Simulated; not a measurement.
# Re2Se2Ge2, a composed functional: a self-consistent calculation at fixed positions

Program: an electronic-structure code (development build), plane waves with its own PAW datasets. The cell is a known structure type with other elements put in, at an estimated volume. It was generated, and needn't be a real material.

## Input

Lengths are in Å, energies in eV and positions fractional. Keys for the starting density, mixing and convergence are left out.

```yaml
crystal:
  lattice:
    - [3.3946, 0.0, 0.0]
    - [0.0, 3.3946, 0.0]
    - [0.0, 0.0, 8.559299]
  atoms:
    - { symbol: Re, position: [0.75, 0.75, 0.73063] }
    - { symbol: Re, position: [0.25, 0.25, 0.26937] }
    - { symbol: Se, position: [0.25, 0.25, 0.9146] }
    - { symbol: Se, position: [0.75, 0.75, 0.0854] }
    - { symbol: Ge, position: [0.75, 0.75, 0.4152] }
    - { symbol: Ge, position: [0.25, 0.25, 0.5848] }
kpoints:
  mp_grid: { grid: [3, 3, 1], shift: [0, 0, 0] }
magnetization:
  spin_polarized: false
scf:
  occupations: { method: fermi_dirac }
hamiltonian:
  pseudopotentials: { kind: paw }
  xc: { preset: r2scan0, exx: 0.362 }
basis:
  ecutwfc: 500
```

## Result

The hybrid ran on the mesh above. Its free energy and density were then corrected to a 5×5×2 mesh, by adding the change that an r2SCAN run showed between the two meshes.

- Free energy: -41302.2913 eV per cell, -6883.7152 eV per atom (its zero depends on the PAW datasets)
- Valence electrons: 90
- k-points at the start of the run: 3
- Spin: not polarised

Electrons near each atom are the smooth valence density's integral over a sphere (radii in Å: Re 1.40, Se 1.40, Ge 1.40). The spheres may overlap, only waves up to 11 Å⁻¹ are summed, and the values aren't ionic charges.

| Atom | Electrons |
|---|---|
| Re 1 | 13.49 |
| Re 2 | 13.49 |
| Se 3 | 15.00 |
| Se 4 | 15.00 |
| Ge 5 | 13.09 |
| Ge 6 | 13.09 |

Long-wave Fourier components of the smooth valence density, as its integral over the cell times exp(-iG·r), in electrons:

| h k l | d, Å | Re | Im |
|---|---|---|---|
| 0 0 1 | 8.559 | -0.20 | 0.00 |
| 0 0 2 | 4.280 | 2.12 | 0.00 |
| 0 1 1 | 3.155 | 4.33 | 0.00 |
| 0 1 -1 | 3.155 | -4.33 | 0.00 |
| 1 0 1 | 3.155 | 4.33 | 0.00 |
| 1 0 -1 | 3.155 | -4.33 | 0.00 |
| 0 0 3 | 2.853 | 5.47 | 0.00 |
| 0 1 2 | 2.659 | 5.41 | 0.00 |
| 0 1 -2 | 2.659 | -5.41 | 0.00 |
| 1 0 2 | 2.659 | 5.41 | 0.00 |
| 1 0 -2 | 2.659 | -5.41 | 0.00 |
| 1 1 0 | 2.400 | -47.3 | 0.00 |
| 1 -1 0 | 2.400 | 47.3 | 0.00 |
| 1 1 1 | 2.311 | 0.20 | 0.00 |

This state isn't known to be the ground state.
